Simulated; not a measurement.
# In4Sb6, r2SCAN0: a self-consistent calculation at fixed positions

Program: an electronic-structure code (development build), plane waves with its own PAW datasets. The cell is a known structure type with other elements put in, at an estimated volume. It was generated, and needn't be a real material.

## Input

Lengths are in Å, energies in eV and positions fractional. Keys for the starting density, mixing and convergence are left out.

```yaml
crystal:
  lattice:
    - [6.936153, 0.0, 0.0]
    - [-3.468077, 6.006893, 0.0]
    - [-3.468077, 2.002298, 6.19155]
  atoms:
    - { symbol: In, position: [0.355, 0.645, 0.065] }
    - { symbol: In, position: [0.145, 0.855, 0.435] }
    - { symbol: In, position: [0.645, 0.355, 0.935] }
    - { symbol: In, position: [0.855, 0.145, 0.565] }
    - { symbol: Sb, position: [0.56, 0.75, 0.75] }
    - { symbol: Sb, position: [0.25, 0.06, 0.75] }
    - { symbol: Sb, position: [0.94, 0.44, 0.75] }
    - { symbol: Sb, position: [0.44, 0.25, 0.25] }
    - { symbol: Sb, position: [0.75, 0.94, 0.25] }
    - { symbol: Sb, position: [0.06, 0.56, 0.25] }
kpoints:
  mp_grid: { grid: [2, 2, 2], shift: [0, 0, 0] }
magnetization:
  spin_polarized: false
scf:
  occupations: { method: fermi_dirac }
hamiltonian:
  pseudopotentials: { kind: paw }
  xc: r2scan0
basis:
  ecutwfc: 500
```

## Result

The hybrid ran on the mesh above. Its free energy and density were then corrected to a 3×3×3 mesh, by adding the change that an r2SCAN run showed between the two meshes.

- Free energy: -61436.1003 eV per cell, -6143.6100 eV per atom (its zero depends on the PAW datasets)
- Valence electrons: 142
- k-points at the start of the run: 4
- Spin: not polarised

Electrons near each atom are the smooth valence density's integral over a sphere (radii in Å: In 1.40, Sb 1.40). The spheres may overlap, only waves up to 11 Å⁻¹ are summed, and the values aren't ionic charges.

| Atom | Electrons |
|---|---|
| In 1 | 11.75 |
| In 2 | 11.75 |
| In 3 | 11.75 |
| In 4 | 11.75 |
| Sb 5 | 13.20 |
| Sb 6 | 13.20 |
| Sb 7 | 13.20 |
| Sb 8 | 13.20 |
| Sb 9 | 13.20 |
| Sb 10 | 13.20 |

Long-wave Fourier components of the smooth valence density, as its integral over the cell times exp(-iG·r), in electrons:

| h k l | d, Å | Re | Im |
|---|---|---|---|
| 0 1 1 | 5.044 | -16.7 | 0.00 |
| 1 0 -1 | 5.044 | -16.7 | 0.00 |
| 1 -1 0 | 5.044 | -16.7 | 0.00 |
| 0 1 -1 | 3.674 | -25.5 | 0.00 |
| 1 0 1 | 3.674 | -25.5 | 0.00 |
| 1 -1 -2 | 3.674 | -25.5 | 0.00 |
| 1 1 0 | 3.468 | 4.93 | 0.00 |
| 1 -2 -1 | 3.468 | 4.93 | 0.00 |
| 2 -1 -1 | 3.468 | 4.93 | 0.00 |
| 0 0 2 | 3.096 | -33.3 | 0.00 |
| 1 1 1 | 3.026 | 45.4 | 0.00 |
| 1 1 -1 | 3.026 | -45.4 | 0.00 |
| 1 -2 0 | 3.026 | 45.4 | 0.00 |
| 1 -2 -2 | 3.026 | -45.4 | 0.00 |

This state isn't known to be the ground state.
